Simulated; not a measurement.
# C4K2Cr2, PBE +U with spin-orbit coupling: a self-consistent calculation at fixed positions

Program: an electronic-structure code (development build), plane waves with its own PAW datasets. The cell is a known structure type with other elements put in, at an estimated volume. It was generated, and needn't be a real material.

## Input

Lengths are in Å, energies in eV and positions fractional. Keys for the starting density, mixing and convergence are left out.

```yaml
crystal:
  lattice:
    - [4.932241, 0.0, 0.0]
    - [0.0, 4.932241, 0.0]
    - [0.0, 0.0, 7.642572]
  atoms:
    - { symbol: C, position: [0.1223, 0.5, 0.5] }
    - { symbol: C, position: [0.5, 0.1223, 0.0] }
    - { symbol: C, position: [0.8777, 0.5, 0.5] }
    - { symbol: C, position: [0.5, 0.8777, 0.0] }
    - { symbol: K, position: [0.0, 0.0, 0.25] }
    - { symbol: K, position: [0.0, 0.0, 0.75] }
    - { symbol: Cr, position: [0.5, 0.5, 0.0], spin: 3, spin_axis: [0.0, 0.0, 1.0] }
    - { symbol: Cr, position: [0.5, 0.5, 0.5], spin: -3, spin_axis: [0.0, 0.0, 1.0] }
kpoints:
  mp_grid: { grid: [4, 4, 3], shift: [0.0, 0.0, 0.0] }
magnetization:
  noncollinear: true
  spin_orbit: true
scf:
  occupations: { method: fermi_dirac, width: 0.0233 }
hamiltonian:
  pseudopotentials: { kind: paw_fr }
  xc: pbe
  hubbard:
    projectors: all-electron-ortho-atomic
    sites: [{ species: Cr, l: d, u_eff: 6.25 }]
basis:
  ecutwfc: 420
```

## Result

- Free energy: -10824.9718 eV per cell, -1353.1215 eV per atom (its zero depends on the PAW datasets)
- Energy extrapolated to zero smearing: -10824.9718 eV per cell
- Valence electrons: 62
- k-points at the start of the run: 12
- Spin: spinor wavefunctions
- Total spin moment of the cell: about (0.0, 0.0, 0.0) μB

Electrons near each atom are the smooth valence density's integral over a sphere (radii in Å: C 1.06, K 1.40, Cr 1.40). The spheres may overlap, only waves up to 11 Å⁻¹ are summed, and the values aren't ionic charges. The spin moments are the program's own, under a smooth weight round each atom that overlaps its neighbours', so an atom can show some of a neighbour's spin and they needn't add up to the total.

| Atom | Electrons | Spin moment (x, y, z), μB |
|---|---|---|
| C 1 | 4.50 | 0.00, 0.00, -0.26 |
| C 2 | 4.50 | 0.00, 0.00, 0.26 |
| C 3 | 4.50 | 0.00, 0.00, -0.26 |
| C 4 | 4.50 | 0.00, 0.00, 0.26 |
| K 5 | 7.81 | 0.00, 0.00, 0.00 |
| K 6 | 7.81 | 0.00, 0.00, 0.00 |
| Cr 7 | 13.70 | 0.00, 0.00, 3.67 |
| Cr 8 | 13.70 | 0.00, 0.00, -3.67 |

Eigenvalues of the Hubbard occupation matrices (spin and orbital together):

- Cr 7 3d: 0.00 0.00 0.03 0.03 0.13 0.81 0.94 0.94 1.00 1.00
- Cr 8 3d: 0.00 0.00 0.03 0.03 0.13 0.81 0.94 0.94 1.00 1.00

Long-wave Fourier components of the smooth valence density, as its integral over the cell times exp(-iG·r), in electrons:

| h k l | d, Å | Re | Im |
|---|---|---|---|
| 0 1 0 | 4.932 | -11.8 | 0.00 |
| 1 0 0 | 4.932 | -11.8 | 0.00 |
| 0 1 1 | 4.144 | 10.8 | 0.00 |
| 0 1 -1 | 4.144 | 10.8 | 0.00 |
| 1 0 1 | 4.144 | -10.8 | 0.00 |
| 1 0 -1 | 4.144 | -10.8 | 0.00 |
| 0 0 2 | 3.821 | 21.2 | 0.00 |
| 1 1 0 | 3.488 | 24.0 | 0.00 |
| 1 -1 0 | 3.488 | 24.0 | 0.00 |
| 0 1 2 | 3.021 | -30.6 | 0.00 |
| 0 1 -2 | 3.021 | -30.6 | 0.00 |
| 1 0 2 | 3.021 | -30.6 | 0.00 |
| 1 0 -2 | 3.021 | -30.6 | 0.00 |
| 1 1 2 | 2.576 | 2.75 | 0.00 |

This state isn't known to be the ground state.
